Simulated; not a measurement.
# Ca2Si4P4, a composed functional: a self-consistent calculation at fixed positions

Program: an electronic-structure code (development build), plane waves with its own PAW datasets. The cell is a known structure type with other elements put in, at an estimated volume. It was generated, and needn't be a real material.

## Input

Lengths are in Å, energies in eV and positions fractional. Keys for the starting density, mixing and convergence are left out.

```yaml
crystal:
  lattice:
    - [1.872219, 3.242774, 0.0]
    - [-1.872219, 3.242774, 0.0]
    - [0.0, 0.0, 16.206656]
  atoms:
    - { symbol: Ca, position: [0.0, 0.0, 0.5] }
    - { symbol: Ca, position: [0.0, 0.0, 0.0] }
    - { symbol: Si, position: [0.6667, 0.6666, 0.32934] }
    - { symbol: Si, position: [0.3334, 0.3333, 0.82934] }
    - { symbol: Si, position: [0.6667, 0.6666, 0.17066] }
    - { symbol: Si, position: [0.3333, 0.3333, 0.67066] }
    - { symbol: P, position: [0.3333, 0.3334, 0.39679] }
    - { symbol: P, position: [0.6666, 0.6667, 0.89679] }
    - { symbol: P, position: [0.3333, 0.3334, 0.10321] }
    - { symbol: P, position: [0.6667, 0.6667, 0.60321] }
kpoints:
  mp_grid: { grid: [6, 6, 2], shift: [0.0, 0.0, 0.5] }
magnetization:
  spin_polarized: false
scf:
  occupations: { method: methfessel_paxton, width: 0.0135 }
  lower_state_search: "off"
hamiltonian:
  pseudopotentials: { kind: paw }
  xc:
    exchange: { pbe: { weight: 1.0, kappa: 1.229, mu: 0.2693 } }
    correlation: pbesol
basis:
  ecutwfc: 420
```

## Result

- Free energy: -9350.5834 eV per cell, -935.0583 eV per atom (its zero depends on the PAW datasets)
- Energy extrapolated to zero smearing: -9350.5832 eV per cell
- Valence electrons: 56
- k-points at the start of the run: 21
- Spin: not polarised

Electrons near each atom are the smooth valence density's integral over a sphere (radii in Å: Ca 1.40, Si 1.40, P 1.39). The spheres may overlap, only waves up to 11 Å⁻¹ are summed, and the values aren't ionic charges.

| Atom | Electrons |
|---|---|
| Ca 1 | 8.74 |
| Ca 2 | 8.74 |
| Si 3 | 3.27 |
| Si 4 | 3.27 |
| Si 5 | 3.27 |
| Si 6 | 3.27 |
| P 7 | 4.74 |
| P 8 | 4.74 |
| P 9 | 4.74 |
| P 10 | 4.74 |

Long-wave Fourier components of the smooth valence density, as its integral over the cell times exp(-iG·r), in electrons:

| h k l | d, Å | Re | Im |
|---|---|---|---|
| 0 0 2 | 8.103 | 15.5 | 0.00 |
| 0 0 4 | 4.052 | 1.01 | 0.00 |
| 0 1 0 | 3.243 | 5.07 | 0.00 |
| 1 0 0 | 3.243 | 5.08 | 0.00 |
| 1 1 0 | 3.243 | 5.08 | 0.00 |
| 0 1 1 | 3.180 | -0.54 | 0.00 |
| 0 1 -1 | 3.180 | 0.54 | 0.00 |
| 1 0 1 | 3.180 | -0.54 | 0.00 |
| 1 0 -1 | 3.180 | 0.54 | 0.00 |
| 1 1 1 | 3.180 | 0.54 | 0.00 |
| 1 1 -1 | 3.180 | -0.54 | 0.00 |
| 0 1 2 | 3.011 | 11.5 | 0.00 |
| 0 1 -2 | 3.011 | 11.5 | 0.00 |
| 1 0 2 | 3.011 | 11.5 | 0.00 |

This state isn't known to be the ground state.
